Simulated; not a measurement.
# K2TeC2, PBE: a self-consistent calculation at fixed positions

Program: an electronic-structure code (development build), plane waves with its own PAW datasets. The cell is a known structure type with other elements put in, at an estimated volume. It was generated, and needn't be a real material.

## Input

Lengths are in Å, energies in eV and positions fractional. Keys for the starting density, mixing and convergence are left out.

```yaml
crystal:
  lattice:
    - [-3.2333, 3.2333, 3.234015]
    - [3.2333, -3.2333, 3.234015]
    - [3.2333, 3.2333, -3.234015]
  atoms:
    - { symbol: K, position: [0.75, 0.25, 0.5] }
    - { symbol: K, position: [0.25, 0.75, 0.5] }
    - { symbol: Te, position: [0.5, 0.5, 0.0] }
    - { symbol: C, position: [0.89724, 0.89724, 0.0] }
    - { symbol: C, position: [0.10276, 0.10276, 0.0] }
kpoints:
  mp_grid: { grid: [4, 4, 4], shift: [0.5, 0.5, 0.5] }
magnetization:
  spin_polarized: false
scf:
  occupations: { method: fermi_dirac }
  lower_state_search: "off"
hamiltonian:
  pseudopotentials: { kind: paw }
  xc: pbe
basis:
  ecutwfc: 420
```

## Result

- Free energy: -10556.3197 eV per cell, -2111.2639 eV per atom (its zero depends on the PAW datasets)
- Energy extrapolated to zero smearing: -10556.3197 eV per cell
- Valence electrons: 42
- k-points at the start of the run: 11
- Spin: not polarised

Electrons near each atom are the smooth valence density's integral over a sphere (radii in Å: K 1.40, Te 1.40, C 1.06). The spheres may overlap, only waves up to 11 Å⁻¹ are summed, and the values aren't ionic charges.

| Atom | Electrons |
|---|---|
| K 1 | 7.82 |
| K 2 | 7.82 |
| Te 3 | 14.01 |
| C 4 | 3.93 |
| C 5 | 3.93 |

Long-wave Fourier components of the smooth valence density, as its integral over the cell times exp(-iG·r), in electrons:

| h k l | d, Å | Re | Im |
|---|---|---|---|
| 1 0 0 | 4.573 | -7.29 | 0.00 |
| 1 0 -1 | 4.573 | -7.29 | 0.00 |
| 0 1 0 | 4.573 | -7.29 | 0.00 |
| 0 1 -1 | 4.573 | -7.29 | 0.00 |
| 0 0 1 | 4.573 | 5.61 | 0.00 |
| 1 -1 0 | 4.573 | 5.61 | 0.00 |
| 1 1 -1 | 3.234 | 0.92 | 0.00 |
| 1 -1 1 | 3.233 | 25.5 | 0.00 |
| 1 -1 -1 | 3.233 | 25.5 | 0.00 |
| 1 1 -2 | 2.640 | 18.4 | 0.00 |
| 2 0 -1 | 2.640 | 18.4 | 0.00 |
| 0 2 -1 | 2.640 | 18.4 | 0.00 |
| 1 1 0 | 2.640 | 18.4 | 0.00 |
| 0 1 1 | 2.640 | -5.06 | 0.00 |

This state isn't known to be the ground state.
